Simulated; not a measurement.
# Li2Si6Pd2, BLYP: a self-consistent calculation at fixed positions

Program: an electronic-structure code (development build), plane waves with its own PAW datasets. The cell is strained, with displaced atoms. It was generated, and needn't be a real material.

## Input

Lengths are in Å, energies in eV and positions fractional. Keys for the starting density, mixing and convergence are left out.

```yaml
crystal:
  lattice:
    - [-0.165495, 7.904559, 0.043505]
    - [4.016508, -0.082748, -0.02644]
    - [2.000492, 1.907113, -5.075096]
  atoms:
    - { symbol: Li, position: [0.336405, 0.605436, 0.72646] }
    - { symbol: Li, position: [0.821931, 0.683162, 0.722398] }
    - { symbol: Si, position: [0.36264, 0.240814, 0.521846] }
    - { symbol: Si, position: [0.869525, 0.284384, 0.493062] }
    - { symbol: Si, position: [0.130498, 0.777313, 0.479018] }
    - { symbol: Si, position: [0.628201, 0.785483, 0.505486] }
    - { symbol: Pd, position: [0.999066, 0.949135, 0.027116] }
    - { symbol: Pd, position: [0.506582, 0.960342, 0.030646] }
    - { symbol: Si, position: [0.205003, 0.43197, 0.201979] }
    - { symbol: Si, position: [0.694633, 0.374155, 0.188873] }
kpoints:
  mp_grid: { grid: [3, 5, 4], shift: [0.0, 0.5, 0.0] }
magnetization:
  spin_polarized: false
scf:
  occupations: { method: fermi_dirac }
  lower_state_search: "off"
hamiltonian:
  pseudopotentials: { kind: paw }
  xc: blyp
basis:
  ecutwfc: 420
```

## Result

- Free energy: -18216.9144 eV per cell, -1821.6914 eV per atom (its zero depends on the PAW datasets)
- Energy extrapolated to zero smearing: -18216.8259 eV per cell
- Valence electrons: 66
- k-points at the start of the run: 31
- Spin: not polarised

Electrons near each atom are the smooth valence density's integral over a sphere (radii in Å: Li 1.40, Si 1.40, Pd 1.40). The spheres may overlap, only waves up to 11 Å⁻¹ are summed, and the values aren't ionic charges.

| Atom | Electrons |
|---|---|
| Li 1 | 3.54 |
| Li 2 | 3.53 |
| Si 3 | 3.29 |
| Si 4 | 3.29 |
| Si 5 | 3.33 |
| Si 6 | 3.34 |
| Pd 7 | 17.06 |
| Pd 8 | 17.08 |
| Si 9 | 3.43 |
| Si 10 | 3.37 |

Long-wave Fourier components of the smooth valence density, as its integral over the cell times exp(-iG·r), in electrons:

| h k l | d, Å | Re | Im |
|---|---|---|---|
| 1 0 0 | 7.387 | -0.33 | 0.71 |
| 1 0 1 | 5.111 | -0.14 | 0.54 |
| 0 0 1 | 5.072 | 20.9 | -5.46 |
| 0 1 1 | 3.749 | 21.1 | 1.70 |
| 0 1 0 | 3.716 | 20.8 | 8.90 |
| 2 0 0 | 3.694 | 21.1 | 0.59 |
| 2 0 1 | 3.667 | 20.3 | -6.73 |
| 1 0 -1 | 3.625 | -0.01 | 0.91 |
| 1 -1 0 | 3.572 | 0.23 | 0.12 |
| 1 1 1 | 3.472 | 0.23 | 1.19 |
| 1 -1 -1 | 3.227 | 0.15 | -2.19 |
| 1 1 0 | 3.114 | -0.49 | 2.37 |
| 2 -1 0 | 2.875 | 23.1 | -8.11 |
| 2 1 1 | 2.759 | 23.5 | 1.25 |

This state isn't known to be the ground state.
